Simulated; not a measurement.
# I2Br4Cs2Pd, a composed functional: a self-consistent calculation at fixed positions

Program: an electronic-structure code (development build), plane waves with its own PAW datasets. The cell is a known structure type with other elements put in, at an estimated volume. It was generated, and needn't be a real material.

## Input

Lengths are in Å, energies in eV and positions fractional. Keys for the starting density, mixing and convergence are left out.

```yaml
crystal:
  lattice:
    - [-4.21390206, 4.21390206, 4.65073328]
    - [4.21390206, -4.21390206, 4.65073328]
    - [4.21390206, 4.21390206, -4.65073328]
  atoms:
    - { symbol: I, position: [0.34743, 0.34743, 0.0] }
    - { symbol: I, position: [0.65257, 0.65257, 0.0] }
    - { symbol: Br, position: [0.1997, 0.1997, 0.3994] }
    - { symbol: Br, position: [0.1997, 0.8003, 0.0] }
    - { symbol: Br, position: [0.8003, 0.8003, 0.6006] }
    - { symbol: Br, position: [0.8003, 0.1997, 0.0] }
    - { symbol: Cs, position: [0.75, 0.25, 0.5] }
    - { symbol: Cs, position: [0.25, 0.75, 0.5] }
    - { symbol: Pd, position: [0.0, 0.0, 0.0] }
kpoints:
  mp_grid: { grid: [3, 3, 3], shift: [0.5, 0.5, 0.5] }
magnetization:
  spin_polarized: false
scf:
  occupations: { method: methfessel_paxton, width: 0.132 }
  lower_state_search: "off"
hamiltonian:
  pseudopotentials: { kind: paw }
  xc: { exchange: { pbe: 0.23, slater: 0.77 }, correlation: pbesol }
basis:
  ecutwfc: 420
```

## Result

- Free energy: -43333.7188 eV per cell, -4814.8576 eV per atom (its zero depends on the PAW datasets)
- Energy extrapolated to zero smearing: -43333.7188 eV per cell
- Valence electrons: 98
- k-points at the start of the run: 6
- Spin: not polarised

Electrons near each atom are the smooth valence density's integral over a sphere (radii in Å: I 1.40, Br 1.40, Cs 1.40, Pd 1.40). The spheres may overlap, only waves up to 11 Å⁻¹ are summed, and the values aren't ionic charges.

| Atom | Electrons |
|---|---|
| I 1 | 14.96 |
| I 2 | 14.96 |
| Br 3 | 6.09 |
| Br 4 | 6.09 |
| Br 5 | 6.09 |
| Br 6 | 6.09 |
| Cs 7 | 6.65 |
| Cs 8 | 6.65 |
| Pd 9 | 17.49 |

Long-wave Fourier components of the smooth valence density, as its integral over the cell times exp(-iG·r), in electrons:

| h k l | d, Å | Re | Im |
|---|---|---|---|
| 0 1 0 | 6.245 | 6.21 | 0.00 |
| 0 1 -1 | 6.245 | 6.21 | 0.00 |
| 1 0 0 | 6.245 | 6.21 | 0.00 |
| 1 0 -1 | 6.245 | 6.21 | 0.00 |
| 0 0 1 | 5.959 | 34.2 | 0.00 |
| 1 -1 0 | 5.959 | 34.2 | 0.00 |
| 1 1 -1 | 4.651 | 14.1 | 0.00 |
| 1 -1 1 | 4.214 | 34.7 | 0.00 |
| 1 -1 -1 | 4.214 | 34.7 | 0.00 |
| 0 2 -1 | 3.666 | 15.0 | 0.00 |
| 1 1 0 | 3.666 | 15.0 | 0.00 |
| 1 1 -2 | 3.666 | 15.0 | 0.00 |
| 2 0 -1 | 3.666 | 15.0 | 0.00 |
| 0 1 1 | 3.493 | -3.86 | 0.00 |

This state isn't known to be the ground state.
